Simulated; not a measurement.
# F6KAsCs2, PBE: a self-consistent calculation at fixed positions

Program: an electronic-structure code (development build), plane waves with its own PAW datasets. The cell is a known structure type with other elements put in, at an estimated volume. It was generated, and needn't be a real material.

## Input

Lengths are in Å, energies in eV and positions fractional. Keys for the starting density, mixing and convergence are left out.

```yaml
crystal:
  lattice:
    - [0.0, 4.620797, 4.620797]
    - [4.620797, 0.0, 4.620797]
    - [4.620797, 4.620797, 0.0]
  atoms:
    - { symbol: F, position: [0.76, 0.24, 0.24] }
    - { symbol: F, position: [0.24, 0.76, 0.24] }
    - { symbol: F, position: [0.24, 0.76, 0.76] }
    - { symbol: F, position: [0.76, 0.24, 0.76] }
    - { symbol: F, position: [0.24, 0.24, 0.76] }
    - { symbol: F, position: [0.76, 0.76, 0.24] }
    - { symbol: K, position: [0.5, 0.5, 0.5] }
    - { symbol: As, position: [0.0, 0.0, 0.0] }
    - { symbol: Cs, position: [0.25, 0.25, 0.25] }
    - { symbol: Cs, position: [0.75, 0.75, 0.75] }
kpoints:
  mp_grid: { grid: [4, 4, 4], shift: [0.0, 0.0, 0.0] }
magnetization:
  spin_polarized: false
scf:
  occupations: { method: cold, width: 0.02 }
  lower_state_search: "off"
hamiltonian:
  pseudopotentials: { kind: paw }
  xc: pbe
basis:
  ecutwfc: 420
```

## Result

- Free energy: -22593.4760 eV per cell, -2259.3476 eV per atom (its zero depends on the PAW datasets)
- Energy extrapolated to zero smearing: -22593.4760 eV per cell
- Valence electrons: 84
- k-points at the start of the run: 8
- Spin: not polarised

Electrons near each atom are the smooth valence density's integral over a sphere (radii in Å: F 0.96, K 1.40, As 1.40, Cs 1.40). The spheres may overlap, only waves up to 11 Å⁻¹ are summed, and the values aren't ionic charges.

| Atom | Electrons |
|---|---|
| F 1 | 6.65 |
| F 2 | 6.65 |
| F 3 | 6.65 |
| F 4 | 6.65 |
| F 5 | 6.65 |
| F 6 | 6.65 |
| K 7 | 8.00 |
| As 8 | 13.41 |
| Cs 9 | 6.68 |
| Cs 10 | 6.68 |

Long-wave Fourier components of the smooth valence density, as its integral over the cell times exp(-iG·r), in electrons:

| h k l | d, Å | Re | Im |
|---|---|---|---|
| 0 0 1 | 5.336 | 7.83 | 0.00 |
| 0 1 0 | 5.336 | 7.83 | 0.00 |
| 1 0 0 | 5.336 | 7.83 | 0.00 |
| 1 1 1 | 5.336 | 7.83 | 0.00 |
| 0 1 1 | 4.621 | 20.9 | 0.00 |
| 1 0 1 | 4.621 | 20.9 | 0.00 |
| 1 1 0 | 4.621 | 20.9 | 0.00 |
| 0 1 -1 | 3.267 | 11.4 | 0.00 |
| 1 0 -1 | 3.267 | 11.4 | 0.00 |
| 1 1 2 | 3.267 | 11.4 | 0.00 |
| 1 -1 0 | 3.267 | 11.4 | 0.00 |
| 1 2 1 | 3.267 | 11.4 | 0.00 |
| 2 1 1 | 3.267 | 11.4 | 0.00 |
| 0 1 2 | 2.786 | 3.95 | 0.00 |

This state isn't known to be the ground state.
